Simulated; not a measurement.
# F6Ca, PBEsol: a self-consistent calculation at fixed positions

Program: an electronic-structure code (development build), plane waves with its own PAW datasets. The cell is a crystal's, with a point defect. It was generated, and needn't be a real material.

## Input

Lengths are in Å, energies in eV and positions fractional. Keys for the starting density, mixing and convergence are left out.

```yaml
crystal:
  lattice:
    - [5.263023, 0.109769, 0.061028]
    - [-2.542445, 1.457647, 5.018515]
    - [2.536449, -4.447611, 0.019738]
  atoms:
    - { symbol: F, position: [0.218982, 0.769884, 0.902703] }
    - { symbol: F, position: [0.918281, 0.784873, 0.634019] }
    - { symbol: F, position: [0.649739, 0.774769, 0.228162] }
    - { symbol: F, position: [0.751104, 0.177438, 0.126475] }
    - { symbol: F, position: [0.098639, 0.20723, 0.33542] }
    - { symbol: F, position: [0.37689, 0.18233, 0.735188] }
    - { symbol: Ca, position: [0.529114, 0.489692, 0.481712] }
kpoints:
  mp_grid: { grid: [4, 4, 4], shift: [0.5, 0.0, 0.5] }
magnetization:
  spin_polarized: false
scf:
  occupations: { method: methfessel_paxton, width: 0.0322 }
  lower_state_search: "off"
hamiltonian:
  pseudopotentials: { kind: paw }
  xc: pbesol
basis:
  ecutwfc: 420
```

## Result

- Free energy: -6585.4897 eV per cell, -940.7842 eV per atom (its zero depends on the PAW datasets)
- Energy extrapolated to zero smearing: -6585.4892 eV per cell
- Valence electrons: 52
- k-points at the start of the run: 32
- Spin: not polarised

Electrons near each atom are the smooth valence density's integral over a sphere (radii in Å: F 0.96, Ca 1.40). The spheres may overlap, only waves up to 11 Å⁻¹ are summed, and the values aren't ionic charges.

| Atom | Electrons |
|---|---|
| F 1 | 6.38 |
| F 2 | 6.40 |
| F 3 | 6.41 |
| F 4 | 6.41 |
| F 5 | 6.38 |
| F 6 | 6.40 |
| Ca 7 | 8.51 |

Long-wave Fourier components of the smooth valence density, as its integral over the cell times exp(-iG·r), in electrons:

| h k l | d, Å | Re | Im |
|---|---|---|---|
| 0 1 0 | 5.044 | 2.84 | 0.70 |
| 1 0 0 | 4.451 | -3.45 | 1.56 |
| 0 0 1 | 4.308 | -4.67 | -2.34 |
| 1 -1 1 | 4.258 | -0.50 | 0.81 |
| 1 -1 0 | 3.908 | 10.4 | -2.93 |
| 0 1 -1 | 3.874 | 12.6 | 1.42 |
| 1 0 1 | 3.872 | 13.0 | -0.62 |
| 1 1 0 | 2.961 | 2.56 | 1.64 |
| 0 1 1 | 2.890 | 1.39 | 1.99 |
| 1 -2 1 | 2.861 | 3.36 | 2.78 |
| 1 0 -1 | 2.654 | -8.78 | -0.96 |
| 2 -1 1 | 2.629 | -10.2 | -0.47 |
| 1 -1 2 | 2.560 | -6.24 | -1.65 |
| 1 1 1 | 2.525 | -6.18 | 0.32 |

This state isn't known to be the ground state.
